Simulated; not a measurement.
# Sr2As4Cu8, r2SCAN: a self-consistent calculation at fixed positions

Program: an electronic-structure code (development build), plane waves with its own PAW datasets. The cell is strained, with displaced atoms. It was generated, and needn't be a real material.

## Input

Lengths are in Å, energies in eV and positions fractional. Keys for the starting density, mixing and convergence are left out.

```yaml
crystal:
  lattice:
    - [6.28218, 3.621473, 0.075212]
    - [-2.103325, 3.63752, 0.004457]
    - [2.15986, 1.25472, 7.677739]
  atoms:
    - { symbol: Sr, position: [0.014032, 0.026626, 0.987158] }
    - { symbol: Sr, position: [0.514296, 0.493056, 0.994007] }
    - { symbol: As, position: [0.233413, 0.498703, 0.744206] }
    - { symbol: As, position: [0.745576, 0.981004, 0.736883] }
    - { symbol: As, position: [0.243889, 0.963758, 0.260788] }
    - { symbol: As, position: [0.749218, 0.488361, 0.249246] }
    - { symbol: Cu, position: [0.356569, 0.502429, 0.412193], spin: 1.0 }
    - { symbol: Cu, position: [0.857141, 0.017363, 0.429237], spin: 1.0 }
    - { symbol: Cu, position: [0.155558, 0.010017, 0.574456], spin: 1.0 }
    - { symbol: Cu, position: [0.654054, 0.508205, 0.557417], spin: 1.0 }
    - { symbol: Cu, position: [0.071981, 0.520912, 0.317678], spin: 1.0 }
    - { symbol: Cu, position: [0.549194, 0.009709, 0.326723], spin: 1.0 }
    - { symbol: Cu, position: [0.43253, 0.982723, 0.692256], spin: 1.0 }
    - { symbol: Cu, position: [0.932376, 0.461394, 0.6634], spin: 1.0 }
kpoints:
  mp_grid: { grid: [3, 4, 3], shift: [0.5, 0.5, 0.0] }
magnetization:
  spin_polarized: true
scf:
  occupations: { method: fermi_dirac }
hamiltonian:
  pseudopotentials: { kind: paw }
  xc: r2scan
basis:
  ecutwfc: 500
```

## Result

- Free energy: -79623.6316 eV per cell, -5687.4023 eV per atom (its zero depends on the PAW datasets)
- Energy extrapolated to zero smearing: -79623.5924 eV per cell
- Valence electrons: 232
- k-points at the start of the run: 18
- Spin: collinear, with every site's spin moment under 0.01 μB

Electrons near each atom are the smooth valence density's integral over a sphere (radii in Å: Sr 1.40, As 1.40, Cu 1.40). The spheres may overlap, only waves up to 11 Å⁻¹ are summed, and the values aren't ionic charges.

| Atom | Electrons |
|---|---|
| Sr 1 | 8.12 |
| Sr 2 | 8.08 |
| As 3 | 14.33 |
| As 4 | 14.38 |
| As 5 | 14.44 |
| As 6 | 14.31 |
| Cu 7 | 18.75 |
| Cu 8 | 18.73 |
| Cu 9 | 18.72 |
| Cu 10 | 18.71 |
| Cu 11 | 18.85 |
| Cu 12 | 18.71 |
| Cu 13 | 18.72 |
| Cu 14 | 18.77 |

Long-wave Fourier components of the smooth valence density, as its integral over the cell times exp(-iG·r), in electrons:

| h k l | d, Å | Re | Im |
|---|---|---|---|
| 0 0 1 | 7.651 | -82.0 | -1.85 |
| 1 0 0 | 6.872 | 0.46 | -2.41 |
| 1 0 1 | 6.188 | -3.01 | 0.66 |
| 1 0 -1 | 4.455 | 0.04 | -3.14 |
| 0 1 0 | 4.202 | -0.07 | -0.92 |
| 1 0 2 | 3.916 | 7.45 | 1.20 |
| 0 0 2 | 3.826 | -34.7 | 3.77 |
| 0 1 1 | 3.686 | 2.88 | 6.31 |
| 0 1 -1 | 3.680 | -2.72 | -4.40 |
| 2 0 1 | 3.592 | -1.19 | -4.83 |
| 1 -1 0 | 3.588 | -15.2 | 1.75 |
| 1 1 0 | 3.582 | -4.53 | -8.41 |
| 1 1 1 | 3.476 | 7.60 | -4.22 |
| 1 -1 1 | 3.476 | -2.91 | 1.02 |

This state isn't known to be the ground state.
